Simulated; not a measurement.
# Si6Zr3Cu4, RPBE: a self-consistent calculation at fixed positions

Program: an electronic-structure code (development build), plane waves with its own PAW datasets. The cell matches entry 1541817 of the Crystallography Open Database, at 0.978 times its volume per atom.

## Input

Lengths are in Å, energies in eV and positions fractional. Keys for the starting density, mixing and convergence are left out.

```yaml
crystal:
  lattice:
    - [-1.85492401, 1.85492401, 14.00522214]
    - [1.85492401, -1.85492401, 14.00522214]
    - [1.85492401, 1.85492401, -14.00522214]
  atoms:
    - { symbol: Si, position: [0.854, 0.854, 0.0] }
    - { symbol: Si, position: [0.146, 0.146, 0.0] }
    - { symbol: Zr, position: [0.0, 0.0, 0.0] }
    - { symbol: Si, position: [0.75, 0.25, 0.5] }
    - { symbol: Si, position: [0.25, 0.75, 0.5] }
    - { symbol: Si, position: [0.4594, 0.4594, 0.0] }
    - { symbol: Si, position: [0.5406, 0.5406, 0.0] }
    - { symbol: Cu, position: [0.5902, 0.0902, 0.5] }
    - { symbol: Cu, position: [0.0902, 0.5902, 0.5] }
    - { symbol: Cu, position: [0.4098, 0.9098, 0.5] }
    - { symbol: Cu, position: [0.9098, 0.4098, 0.5] }
    - { symbol: Zr, position: [0.3256, 0.3256, 0.0] }
    - { symbol: Zr, position: [0.6744, 0.6744, 0.0] }
kpoints:
  mp_grid: { grid: [5, 5, 7], shift: [0.0, 0.0, 0.0] }
magnetization:
  spin_polarized: false
scf:
  occupations: { method: gaussian, width: 0.0111 }
  lower_state_search: "off"
hamiltonian:
  pseudopotentials: { kind: paw }
  xc: rpbe
basis:
  ecutwfc: 420
```

## Result

- Free energy: -42933.2137 eV per cell, -3302.5549 eV per atom (its zero depends on the PAW datasets)
- Energy extrapolated to zero smearing: -42933.2135 eV per cell
- Valence electrons: 136
- k-points at the start of the run: 54
- Spin: not polarised

Electrons near each atom are the smooth valence density's integral over a sphere (radii in Å: Si 1.40, Zr 1.40, Cu 1.40). The spheres may overlap, only waves up to 11 Å⁻¹ are summed, and the values aren't ionic charges.

| Atom | Electrons |
|---|---|
| Si 1 | 3.62 |
| Si 2 | 3.62 |
| Zr 3 | 10.13 |
| Si 4 | 3.39 |
| Si 5 | 3.39 |
| Si 6 | 3.94 |
| Si 7 | 3.94 |
| Cu 8 | 19.08 |
| Cu 9 | 19.08 |
| Cu 10 | 19.08 |
| Cu 11 | 19.08 |
| Zr 12 | 10.20 |
| Zr 13 | 10.20 |

Long-wave Fourier components of the smooth valence density, as its integral over the cell times exp(-iG·r), in electrons:

| h k l | d, Å | Re | Im |
|---|---|---|---|
| 1 1 -1 | 14.005 | 26.9 | 0.00 |
| 2 2 -2 | 7.003 | -38.2 | 0.00 |
| 3 3 -3 | 4.668 | -40.8 | 0.00 |
| 0 1 0 | 3.678 | -0.64 | 0.00 |
| 0 1 -1 | 3.678 | -0.64 | 0.00 |
| 1 0 0 | 3.678 | -0.64 | 0.00 |
| 1 0 -1 | 3.678 | -0.64 | 0.00 |
| 4 4 -4 | 3.501 | -12.0 | 0.00 |
| 1 2 -1 | 3.448 | 15.4 | 0.00 |
| 1 2 -2 | 3.448 | 15.4 | 0.00 |
| 2 1 -2 | 3.448 | 15.4 | 0.00 |
| 2 1 -1 | 3.448 | 15.4 | 0.00 |
| 2 3 -2 | 3.093 | -3.44 | 0.00 |
| 3 2 -2 | 3.093 | -3.44 | 0.00 |

This state isn't known to be the ground state.
